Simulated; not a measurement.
# O6WSr2NiF6FeNb, PBE: a self-consistent calculation at fixed positions

Program: an electronic-structure code (development build), plane waves with its own PAW datasets. The cell is a stack of two films. It was generated, and needn't be a real material.

## Input

Lengths are in Å, energies in eV and positions fractional. Keys for the starting density, mixing and convergence are left out.

```yaml
crystal:
  lattice:
    - [5.563061, -0.155375, 0.014541]
    - [2.916087, -4.84991, -0.044446]
    - [0.025991, 0.106736, 10.056067]
  atoms:
    - { symbol: O, position: [0.814772, 0.403714, 0.288385] }
    - { symbol: O, position: [0.278983, 0.915728, 0.304026] }
    - { symbol: O, position: [0.122055, 0.745119, 0.055627] }
    - { symbol: O, position: [0.643111, 0.241646, 0.061733] }
    - { symbol: O, position: [0.623429, 0.745728, 0.063851] }
    - { symbol: O, position: [0.294216, 0.408936, 0.29964] }
    - { symbol: W, position: [0.459905, 0.57829, 0.179283] }
    - { symbol: Sr, position: [0.794275, 0.919983, 0.299438] }
    - { symbol: Sr, position: [0.121679, 0.249828, 0.055793] }
    - { symbol: Ni, position: [0.140348, 0.22943, 0.421892] }
    - { symbol: F, position: [0.342137, 0.619371, 0.668574] }
    - { symbol: F, position: [0.886518, 0.467533, 0.671369] }
    - { symbol: F, position: [0.712333, 0.058743, 0.67325] }
    - { symbol: F, position: [0.97451, 0.125982, 0.895127] }
    - { symbol: F, position: [0.407274, 0.316794, 0.890482] }
    - { symbol: F, position: [0.580665, 0.698555, 0.898772] }
    - { symbol: Fe, position: [0.986903, 0.71403, 0.544932] }
    - { symbol: Nb, position: [0.647403, 0.392855, 0.778514] }
kpoints:
  mp_grid: { grid: [4, 4, 2], shift: [0.0, 0.5, 0.5] }
magnetization:
  spin_polarized: false
scf:
  occupations: { method: fermi_dirac }
  lower_state_search: "off"
hamiltonian:
  pseudopotentials: { kind: paw }
  xc: pbe
basis:
  ecutwfc: 420
```

## Result

- Free energy: -40599.6430 eV per cell, -2255.5357 eV per atom (its zero depends on the PAW datasets)
- Energy extrapolated to zero smearing: -40599.3248 eV per cell
- Valence electrons: 159
- k-points at the start of the run: 16
- Spin: not polarised

Electrons near each atom are the smooth valence density's integral over a sphere (radii in Å: O 0.95, W 1.40, Sr 1.40, Ni 1.38, F 0.96, Fe 1.40, Nb 1.40). The spheres may overlap, only waves up to 11 Å⁻¹ are summed, and the values aren't ionic charges.

| Atom | Electrons |
|---|---|
| O 1 | 5.63 |
| O 2 | 5.66 |
| O 3 | 5.53 |
| O 4 | 5.58 |
| O 5 | 5.59 |
| O 6 | 5.62 |
| W 7 | 12.84 |
| Sr 8 | 8.06 |
| Sr 9 | 8.17 |
| Ni 10 | 17.51 |
| F 11 | 6.76 |
| F 12 | 6.73 |
| F 13 | 6.71 |
| F 14 | 6.76 |
| F 15 | 6.72 |
| F 16 | 6.71 |
| Fe 17 | 15.15 |
| Nb 18 | 11.98 |

Long-wave Fourier components of the smooth valence density, as its integral over the cell times exp(-iG·r), in electrons:

| h k l | d, Å | Re | Im |
|---|---|---|---|
| 0 0 1 | 10.054 | 1.14 | -8.46 |
| 0 0 2 | 5.027 | -2.90 | 1.14 |
| 1 1 0 | 4.922 | 9.39 | -3.96 |
| 0 1 0 | 4.766 | -20.8 | -8.37 |
| 1 0 0 | 4.687 | 6.70 | -0.02 |
| 1 1 -1 | 4.431 | 27.7 | -18.2 |
| 1 1 1 | 4.411 | 10.6 | -1.04 |
| 0 1 -1 | 4.343 | -2.72 | 3.27 |
| 1 0 1 | 4.274 | -46.8 | 5.50 |
| 0 1 1 | 4.271 | -1.72 | -9.25 |
| 1 0 -1 | 4.223 | -9.90 | 10.0 |
| 1 1 -2 | 3.527 | -39.6 | 13.1 |
| 1 1 2 | 3.507 | -3.32 | -6.04 |
| 0 1 -2 | 3.497 | -16.2 | -8.09 |

This state isn't known to be the ground state.
